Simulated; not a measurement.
# NaCl, a composed functional: a self-consistent calculation at fixed positions

Program: an electronic-structure code (development build), plane waves with its own PAW datasets. The cell matches entry 9003312 of the Crystallography Open Database, at 0.973 times its volume per atom.

## Input

Lengths are in Å, energies in eV and positions fractional. Keys for the starting density, mixing and convergence are left out.

```yaml
crystal:
  lattice:
    - [0.0, 2.84025863, 2.84025863]
    - [2.84025863, 0.0, 2.84025863]
    - [2.84025863, 2.84025863, 0.0]
  atoms:
    - { symbol: Na, position: [0.0, 0.0, 0.0] }
    - { symbol: Cl, position: [0.5, 0.5, 0.5] }
kpoints:
  mp_grid: { grid: [3, 3, 3], shift: [0, 0, 0] }
magnetization:
  spin_polarized: false
scf:
  occupations: { method: cold, width: 0.1408 }
hamiltonian:
  pseudopotentials: { kind: paw }
  xc:
    exchange: pbe
    correlation: pbe
    exx: { coeff: 0.273, omega: 0.323 }
basis:
  ecutwfc: 420
```

## Result

The hybrid ran on the mesh above. Its free energy and density were then corrected to a 6×6×6 mesh, by adding the change that a PBE run showed between the two meshes.

- Free energy: -2570.5162 eV per cell, -1285.2581 eV per atom (its zero depends on the PAW datasets)
- Valence electrons: 16
- k-points at the start of the run: 4
- Spin: not polarised

Electrons near each atom are the smooth valence density's integral over a sphere (radii in Å: Na 1.40, Cl 1.28). The spheres may overlap, only waves up to 11 Å⁻¹ are summed, and the values aren't ionic charges.

| Atom | Electrons |
|---|---|
| Na 1 | 8.24 |
| Cl 2 | 6.26 |

Long-wave Fourier components of the smooth valence density, as its integral over the cell times exp(-iG·r), in electrons:

| h k l | d, Å | Re | Im |
|---|---|---|---|
| 0 1 0 | 3.280 | 2.87 | 0.00 |
| 1 0 0 | 3.280 | 2.87 | 0.00 |
| 0 0 1 | 3.280 | 2.87 | 0.00 |
| 1 1 1 | 3.280 | 2.87 | 0.00 |
| 0 1 1 | 2.840 | 9.79 | 0.00 |
| 1 0 1 | 2.840 | 9.79 | 0.00 |
| 1 1 0 | 2.840 | 9.79 | 0.00 |
| 1 -1 0 | 2.008 | 6.74 | 0.00 |
| 0 1 -1 | 2.008 | 6.74 | 0.00 |
| 1 0 -1 | 2.008 | 6.74 | 0.00 |
| 1 1 2 | 2.008 | 6.74 | 0.00 |
| 1 2 1 | 2.008 | 6.74 | 0.00 |
| 2 1 1 | 2.008 | 6.74 | 0.00 |
| 1 -1 1 | 1.713 | 4.02 | 0.00 |

This state isn't known to be the ground state.
